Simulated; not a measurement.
# Pb2Sb2O4Cl2, PBE: a self-consistent calculation at fixed positions

Program: an electronic-structure code (development build), plane waves with its own PAW datasets. The cell is a slab in vacuum. It was generated, and needn't be a real material.

## Input

Lengths are in Å, energies in eV and positions fractional. Keys for the starting density, mixing and convergence are left out.

```yaml
crystal:
  lattice:
    - [8.703683, 0.0, 0.0]
    - [1.8428, -5.331802, 0.0]
    - [0.0, 0.0, 17.74730353]
  atoms:
    - { symbol: Pb, position: [0.398359, 0.299749, 0.4712774] }
    - { symbol: Pb, position: [0.895949, 0.53717, 0.47100471] }
    - { symbol: Sb, position: [0.170376, 0.896382, 0.57081437] }
    - { symbol: Sb, position: [0.559947, 0.698843, 0.59906511] }
    - { symbol: O, position: [0.356655, 0.015465, 0.58400962] }
    - { symbol: O, position: [0.162858, 0.698553, 0.46449258] }
    - { symbol: O, position: [0.389323, 0.572497, 0.58325309] }
    - { symbol: O, position: [0.136345, 0.140501, 0.46746883] }
    - { symbol: Cl, position: [0.539042, 0.727012, 0.40093489] }
    - { symbol: Cl, position: [0.733954, 0.128091, 0.52601321] }
kpoints:
  mp_grid: { grid: [3, 4, 1], shift: [0.0, 0.5, 0.0] }
magnetization:
  spin_polarized: false
scf:
  occupations: { method: fermi_dirac }
hamiltonian:
  pseudopotentials: { kind: paw }
  xc: pbe
basis:
  ecutwfc: 420
efield:
  axis: 3
  dipole_correction: true
```

## Result

- Free energy: -41208.1291 eV per cell, -4120.8129 eV per atom (its zero depends on the PAW datasets)
- Energy extrapolated to zero smearing: -41208.0611 eV per cell
- Valence electrons: 96
- k-points at the start of the run: 6
- Spin: not polarised

Electrons near each atom are the smooth valence density's integral over a sphere (radii in Å: Pb 1.40, Sb 1.40, O 0.95, Cl 1.28). The spheres may overlap, only waves up to 11 Å⁻¹ are summed, and the values aren't ionic charges.

| Atom | Electrons |
|---|---|
| Pb 1 | 11.75 |
| Pb 2 | 11.70 |
| Sb 3 | 13.16 |
| Sb 4 | 13.25 |
| O 5 | 5.69 |
| O 6 | 5.44 |
| O 7 | 5.73 |
| O 8 | 5.43 |
| Cl 9 | 6.11 |
| Cl 10 | 6.16 |

Long-wave Fourier components of the smooth valence density, as its integral over the cell times exp(-iG·r), in electrons:

| h k l | d, Å | Re | Im |
|---|---|---|---|
| 0 0 1 | 17.747 | -86.4 | 10.4 |
| 0 0 2 | 8.874 | 61.7 | -15.9 |
| 1 0 0 | 8.226 | -14.4 | -16.7 |
| 1 0 1 | 7.463 | 14.6 | 8.95 |
| 1 0 -1 | 7.463 | 6.12 | 21.7 |
| 1 0 2 | 6.033 | -7.19 | -0.97 |
| 1 0 -2 | 6.033 | 6.61 | -22.2 |
| 0 0 3 | 5.916 | -31.3 | 14.0 |
| 1 1 0 | 5.341 | 4.37 | -16.3 |
| 0 1 0 | 5.332 | -2.51 | 15.4 |
| 1 1 1 | 5.114 | 3.75 | 19.8 |
| 1 1 -1 | 5.114 | -10.5 | 4.42 |
| 0 1 1 | 5.106 | -5.20 | -5.75 |
| 0 1 -1 | 5.106 | 10.2 | -16.6 |

This state isn't known to be the ground state.
